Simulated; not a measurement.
# Au3S8P2, revPBE: a self-consistent calculation at fixed positions

Program: an electronic-structure code (development build), plane waves with its own PAW datasets. The cell is a known structure type with other elements put in, at an estimated volume. It was generated, and needn't be a real material.

## Input

Lengths are in Å, energies in eV and positions fractional. Keys for the starting density, mixing and convergence are left out.

```yaml
crystal:
  lattice:
    - [6.904713, 0.0, 0.0]
    - [-3.452357, 5.979658, 0.0]
    - [0.0, 0.0, 7.311764]
  atoms:
    - { symbol: Au, position: [0.5, 0.0, 0.0] }
    - { symbol: Au, position: [0.0, 0.5, 0.0] }
    - { symbol: Au, position: [0.5, 0.5, 0.0] }
    - { symbol: S, position: [0.174, 0.826, 0.177] }
    - { symbol: S, position: [0.174, 0.348, 0.177] }
    - { symbol: S, position: [0.652, 0.826, 0.177] }
    - { symbol: S, position: [0.826, 0.174, 0.823] }
    - { symbol: S, position: [0.348, 0.174, 0.823] }
    - { symbol: S, position: [0.826, 0.652, 0.823] }
    - { symbol: P, position: [0.3333, 0.6667, 0.3] }
    - { symbol: P, position: [0.6667, 0.3333, 0.7] }
    - { symbol: S, position: [0.3333, 0.6667, 0.58] }
    - { symbol: S, position: [0.6667, 0.3333, 0.42] }
kpoints:
  mp_grid: { grid: [3, 3, 3], shift: [0.0, 0.0, 0.0] }
magnetization:
  spin_polarized: false
scf:
  occupations: { method: fermi_dirac, width: 0.0481 }
  lower_state_search: "off"
hamiltonian:
  pseudopotentials: { kind: paw }
  xc: revpbe
total_charge: 1
basis:
  ecutwfc: 420
```

## Result

- Free energy: -48235.9440 eV per cell, -3710.4572 eV per atom (its zero depends on the PAW datasets)
- Energy extrapolated to zero smearing: -48235.9056 eV per cell
- Valence electrons: 114
- k-points at the start of the run: 10
- Spin: not polarised

Electrons near each atom are the smooth valence density's integral over a sphere (radii in Å: Au 1.40, S 1.32, P 1.39). The spheres may overlap, only waves up to 11 Å⁻¹ are summed, and the values aren't ionic charges.

| Atom | Electrons |
|---|---|
| Au 1 | 18.13 |
| Au 2 | 18.13 |
| Au 3 | 18.14 |
| S 4 | 5.53 |
| S 5 | 5.53 |
| S 6 | 5.53 |
| S 7 | 5.53 |
| S 8 | 5.53 |
| S 9 | 5.53 |
| P 10 | 5.38 |
| P 11 | 5.38 |
| S 12 | 5.28 |
| S 13 | 5.28 |

Long-wave Fourier components of the smooth valence density, as its integral over the cell times exp(-iG·r), in electrons:

| h k l | d, Å | Re | Im |
|---|---|---|---|
| 0 0 1 | 7.312 | 53.5 | 0.00 |
| 1 0 0 | 5.980 | -21.9 | 0.00 |
| 0 1 0 | 5.980 | -21.9 | 0.00 |
| 1 -1 0 | 5.980 | -21.9 | 0.00 |
| 1 0 1 | 4.629 | -18.0 | 0.00 |
| 1 0 -1 | 4.629 | -0.69 | 0.00 |
| 0 1 1 | 4.629 | -0.69 | 0.00 |
| 0 1 -1 | 4.629 | -18.0 | 0.00 |
| 1 -1 1 | 4.629 | -0.69 | 0.00 |
| 1 -1 -1 | 4.629 | -18.0 | 0.00 |
| 0 0 2 | 3.656 | 28.5 | 0.00 |
| 1 1 0 | 3.452 | -8.53 | 0.00 |
| 2 -1 0 | 3.452 | -8.53 | 0.00 |
| 1 -2 0 | 3.452 | -8.53 | 0.00 |

This state isn't known to be the ground state.
